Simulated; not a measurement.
# CaYCo2O5, r2SCAN: a self-consistent calculation at fixed positions

Program: an electronic-structure code (development build), plane waves with its own PAW datasets. The cell is a known structure type with other elements put in, then strained and with its atoms displaced. It was generated, and needn't be a real material.

## Input

Lengths are in Å, energies in eV and positions fractional. Keys for the starting density, mixing and convergence are left out.

```yaml
crystal:
  lattice:
    - [3.752744, 0.006748, -0.000501]
    - [0.006748, 3.764901, -0.016676]
    - [-0.000966, -0.032143, 7.298484]
  atoms:
    - { symbol: Ca, position: [0.017763, 0.99872, 0.987364] }
    - { symbol: "Y", position: [0.967307, 0.984577, 0.486587] }
    - { symbol: Co, position: [0.534801, 0.510675, 0.25672] }
    - { symbol: Co, position: [0.506472, 0.500398, 0.746401] }
    - { symbol: O, position: [0.530587, 0.510784, 0.011108] }
    - { symbol: O, position: [0.015339, 0.505354, 0.316267] }
    - { symbol: O, position: [0.517717, 0.001761, 0.30576] }
    - { symbol: O, position: [0.998548, 0.495855, 0.704276] }
    - { symbol: O, position: [0.490132, 0.028618, 0.683027] }
kpoints:
  mp_grid: { grid: [5, 5, 3], shift: [0.5, 0.5, 0.0] }
magnetization:
  spin_polarized: false
scf:
  occupations: { method: cold, width: 0.0612 }
  lower_state_search: "off"
hamiltonian:
  pseudopotentials: { kind: paw }
  xc: r2scan
basis:
  ecutwfc: 500
```

## Result

- Free energy: -18793.7123 eV per cell, -2088.1903 eV per atom (its zero depends on the PAW datasets)
- Energy extrapolated to zero smearing: -18793.7125 eV per cell
- Valence electrons: 85
- k-points at the start of the run: 38
- Spin: not polarised

Electrons near each atom are the smooth valence density's integral over a sphere (radii in Å: Ca 1.40, Y 1.40, Co 1.39, O 0.95). The spheres may overlap, only waves up to 11 Å⁻¹ are summed, and the values aren't ionic charges.

| Atom | Electrons |
|---|---|
| Ca 1 | 8.30 |
| Y 2 | 9.11 |
| Co 3 | 17.81 |
| Co 4 | 17.57 |
| O 5 | 5.73 |
| O 6 | 5.79 |
| O 7 | 5.79 |
| O 8 | 5.75 |
| O 9 | 5.76 |

Long-wave Fourier components of the smooth valence density, as its integral over the cell times exp(-iG·r), in electrons:

| h k l | d, Å | Re | Im |
|---|---|---|---|
| 0 0 1 | 7.298 | -4.25 | -0.35 |
| 0 1 0 | 3.765 | -19.4 | 1.07 |
| 1 0 0 | 3.753 | -19.1 | 4.93 |
| 0 0 2 | 3.649 | -24.3 | 2.42 |
| 0 1 -1 | 3.358 | -6.09 | 0.24 |
| 1 0 -1 | 3.338 | -6.27 | -1.35 |
| 1 0 1 | 3.337 | -0.57 | -0.59 |
| 0 1 1 | 3.334 | -2.22 | -0.02 |
| 1 1 0 | 2.663 | 19.7 | -2.64 |
| 1 -1 0 | 2.653 | 20.3 | -3.09 |
| 0 1 -2 | 2.632 | 29.6 | -0.03 |
| 1 0 -2 | 2.616 | 28.0 | -4.67 |
| 1 0 2 | 2.616 | 27.4 | 1.06 |
| 0 1 2 | 2.609 | 27.9 | 0.92 |

This state isn't known to be the ground state.
